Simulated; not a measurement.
# Na2S4Cr2, r2SCAN +U: a self-consistent calculation at fixed positions

Program: an electronic-structure code (development build), plane waves with its own PAW datasets. The cell matches entry 1538537 of the Crystallography Open Database, at 1.007 times its volume per atom.

## Input

Lengths are in Å, energies in eV and positions fractional. Keys for the starting density, mixing and convergence are left out.

```yaml
crystal:
  lattice:
    - [1.77108819, -1.02254032, 13.02340179]
    - [-1.77108819, 1.02254032, 6.5117009]
    - [1.77108819, 3.06762096, 0.0]
  atoms:
    - { symbol: Na, position: [0.0, 0.5, 0.5] }
    - { symbol: Na, position: [0.5, 0.5, 0.0] }
    - { symbol: S, position: [0.263, 0.263, 0.0] }
    - { symbol: S, position: [0.763, 0.263, 0.5] }
    - { symbol: S, position: [0.237, 0.737, 0.5] }
    - { symbol: S, position: [0.737, 0.737, 0.0] }
    - { symbol: Cr, position: [0.0, 0.0, 0.0] }
    - { symbol: Cr, position: [0.5, 0.0, 0.5] }
kpoints:
  mp_grid: { grid: [3, 6, 5], shift: [0.0, 0.5, 0.5] }
magnetization:
  spin_polarized: true
scf:
  occupations: { method: fermi_dirac }
hamiltonian:
  pseudopotentials: { kind: paw }
  xc: r2scan
  hubbard:
    projectors: all-electron-ortho-atomic
    sites: [{ species: Cr, l: d, u_eff: 5.59 }]
basis:
  ecutwfc: 500
```

## Result

- Free energy: -13370.1498 eV per cell, -1671.2687 eV per atom (its zero depends on the PAW datasets)
- Energy extrapolated to zero smearing: -13370.1493 eV per cell
- Valence electrons: 70
- k-points at the start of the run: 27
- Spin: collinear
- Total spin moment of the cell: about 6.0 μB

Electrons near each atom are the smooth valence density's integral over a sphere (radii in Å: Na 1.40, S 1.32, Cr 1.40). The spheres may overlap, only waves up to 11 Å⁻¹ are summed, and the values aren't ionic charges. The spin moments are the program's own, from other spheres that don't overlap.

| Atom | Electrons | Spin moment, μB |
|---|---|---|
| Na 1 | 8.35 | -0.01 |
| Na 2 | 8.35 | -0.01 |
| S 3 | 5.46 | -0.24 |
| S 4 | 5.46 | -0.24 |
| S 5 | 5.46 | -0.24 |
| S 6 | 5.46 | -0.24 |
| Cr 7 | 13.17 | 3.25 |
| Cr 8 | 13.17 | 3.25 |

Long-wave Fourier components of the smooth valence density, as its integral over the cell times exp(-iG·r), in electrons:

| h k l | d, Å | Re | Im |
|---|---|---|---|
| 2 1 0 | 6.512 | 13.7 | 0.00 |
| 4 2 0 | 3.256 | 22.5 | 0.00 |
| 1 0 1 | 3.030 | 4.48 | 0.00 |
| 1 0 -1 | 3.030 | 4.48 | 0.00 |
| 0 1 0 | 3.030 | 4.48 | 0.00 |
| 1 1 1 | 2.927 | 21.4 | 0.00 |
| 1 1 -1 | 2.927 | 21.4 | 0.00 |
| 2 0 0 | 2.927 | 21.4 | 0.00 |
| 3 1 1 | 2.598 | 36.8 | 0.00 |
| 3 1 -1 | 2.598 | 36.8 | 0.00 |
| 2 2 0 | 2.598 | 36.8 | 0.00 |
| 3 2 1 | 2.413 | 1.23 | 0.00 |
| 3 2 -1 | 2.413 | 1.23 | 0.00 |
| 4 1 0 | 2.413 | 1.23 | 0.00 |

This state isn't known to be the ground state.
